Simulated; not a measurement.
# CuO, PBE +U: a self-consistent calculation at fixed positions

Program: an electronic-structure code (development build), plane waves with its own PAW datasets. The cell is a known structure type with other elements put in, at an estimated volume. It was generated, and needn't be a real material.

## Input

Lengths are in Å, energies in eV and positions fractional. Keys for the starting density, mixing and convergence are left out.

```yaml
crystal:
  lattice:
    - [0.0, 2.12248937, 2.12248937]
    - [2.12248937, 0.0, 2.12248937]
    - [2.12248937, 2.12248937, 0.0]
  atoms:
    - { symbol: Cu, position: [0.0, 0.0, 0.0], spin: 1.0 }
    - { symbol: O, position: [0.5, 0.5, 0.5] }
kpoints:
  mp_grid: { grid: [7, 7, 7], shift: [0.0, 0.0, 0.0] }
magnetization:
  spin_polarized: true
scf:
  occupations: { method: fermi_dirac, width: 0.0407 }
hamiltonian:
  pseudopotentials: { kind: paw }
  xc: pbe
  hubbard:
    projectors: all-electron-ortho-atomic
    sites: [{ species: Cu, l: d, u_eff: 2.53 }]
basis:
  ecutwfc: 420
```

## Result

- Free energy: -7190.3485 eV per cell, -3595.1743 eV per atom (its zero depends on the PAW datasets)
- Energy extrapolated to zero smearing: -7190.3464 eV per cell
- Valence electrons: 25
- k-points at the start of the run: 20
- Spin: collinear
- Total spin moment of the cell: about 0.6 μB

Electrons near each atom are the smooth valence density's integral over a sphere (radii in Å: Cu 1.40, O 0.95). The spheres may overlap, only waves up to 11 Å⁻¹ are summed, and the values aren't ionic charges. The spin moments are the program's own, from other spheres that don't overlap.

| Atom | Electrons | Spin moment, μB |
|---|---|---|
| Cu 1 | 18.61 | 0.34 |
| O 2 | 5.58 | 0.23 |

Eigenvalues of the Hubbard occupation matrices (spin up; spin down):

- Cu 1 3d: 0.95 0.95 1.00 1.00 1.00; 0.80 0.80 1.00 1.00 1.00

Long-wave Fourier components of the smooth valence density, as its integral over the cell times exp(-iG·r), in electrons:

| h k l | d, Å | Re | Im |
|---|---|---|---|
| 0 0 1 | 2.451 | 9.33 | 0.00 |
| 0 1 0 | 2.451 | 9.33 | 0.00 |
| 1 0 0 | 2.451 | 9.33 | 0.00 |
| 1 1 1 | 2.451 | 9.33 | 0.00 |
| 0 1 1 | 2.123 | 15.1 | 0.00 |
| 1 0 1 | 2.123 | 15.1 | 0.00 |
| 1 1 0 | 2.123 | 15.1 | 0.00 |
| 1 2 1 | 1.501 | 10.4 | 0.00 |
| 2 1 1 | 1.501 | 10.4 | 0.00 |
| 0 1 -1 | 1.501 | 10.4 | 0.00 |
| 1 0 -1 | 1.501 | 10.4 | 0.00 |
| 1 1 2 | 1.501 | 10.4 | 0.00 |
| 1 -1 0 | 1.501 | 10.4 | 0.00 |
| 0 1 2 | 1.280 | 5.80 | 0.00 |

This state isn't known to be the ground state.
